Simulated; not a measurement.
# VCo2Yb, PBE: a self-consistent calculation at fixed positions

Program: an electronic-structure code (development build), plane waves with its own PAW datasets. The cell is a known structure type with other elements put in, then strained and with its atoms displaced. It was generated, and needn't be a real material.

## Input

Lengths are in Å, energies in eV and positions fractional. Keys for the starting density, mixing and convergence are left out.

```yaml
crystal:
  lattice:
    - [-0.013292, 2.868176, 3.054056]
    - [2.926424, -0.005854, 3.046618]
    - [2.95513, 2.889445, -0.034561]
  atoms:
    - { symbol: V, position: [0.458609, 0.522251, 0.518805] }
    - { symbol: Co, position: [0.280937, 0.265354, 0.230476] }
    - { symbol: Co, position: [0.745639, 0.767458, 0.745323] }
    - { symbol: Yb, position: [0.978398, 0.017816, 0.990043] }
kpoints:
  mp_grid: { grid: [5, 5, 5], shift: [0.5, 0.5, 0.5] }
magnetization:
  spin_polarized: false
scf:
  occupations: { method: cold, width: 0.2453 }
  lower_state_search: "off"
hamiltonian:
  pseudopotentials: { kind: paw }
  xc: pbe
basis:
  ecutwfc: 420
```

## Result

- Free energy: -26958.1031 eV per cell, -6739.5258 eV per atom (its zero depends on the PAW datasets)
- Energy extrapolated to zero smearing: -26958.1908 eV per cell
- Valence electrons: 71
- k-points at the start of the run: 63
- Spin: not polarised

Electrons near each atom are the smooth valence density's integral over a sphere (radii in Å: V 1.40, Co 1.39, Yb 1.40). The spheres may overlap, only waves up to 11 Å⁻¹ are summed, and the values aren't ionic charges.

| Atom | Electrons |
|---|---|
| V 1 | 12.48 |
| Co 2 | 17.07 |
| Co 3 | 17.04 |
| Yb 4 | 22.82 |

Long-wave Fourier components of the smooth valence density, as its integral over the cell times exp(-iG·r), in electrons:

| h k l | d, Å | Re | Im |
|---|---|---|---|
| 0 0 1 | 3.453 | 9.94 | 2.30 |
| 1 0 0 | 3.420 | 5.79 | 0.29 |
| 0 1 0 | 3.409 | 8.76 | -0.73 |
| 1 1 1 | 3.401 | 10.1 | 1.33 |
| 1 1 0 | 3.067 | 0.10 | 6.17 |
| 0 1 1 | 2.947 | -0.80 | -2.25 |
| 1 0 1 | 2.882 | -0.96 | 4.51 |
| 1 0 -1 | 2.140 | 38.0 | 0.00 |
| 1 2 1 | 2.111 | 37.9 | -5.38 |
| 0 1 -1 | 2.110 | 37.9 | -5.86 |
| 2 1 1 | 2.091 | 37.0 | 0.48 |
| 1 1 2 | 2.066 | 37.5 | 0.46 |
| 1 -1 0 | 2.055 | 36.5 | 5.62 |
| 1 1 -1 | 1.845 | 3.20 | -0.94 |

This state isn't known to be the ground state.
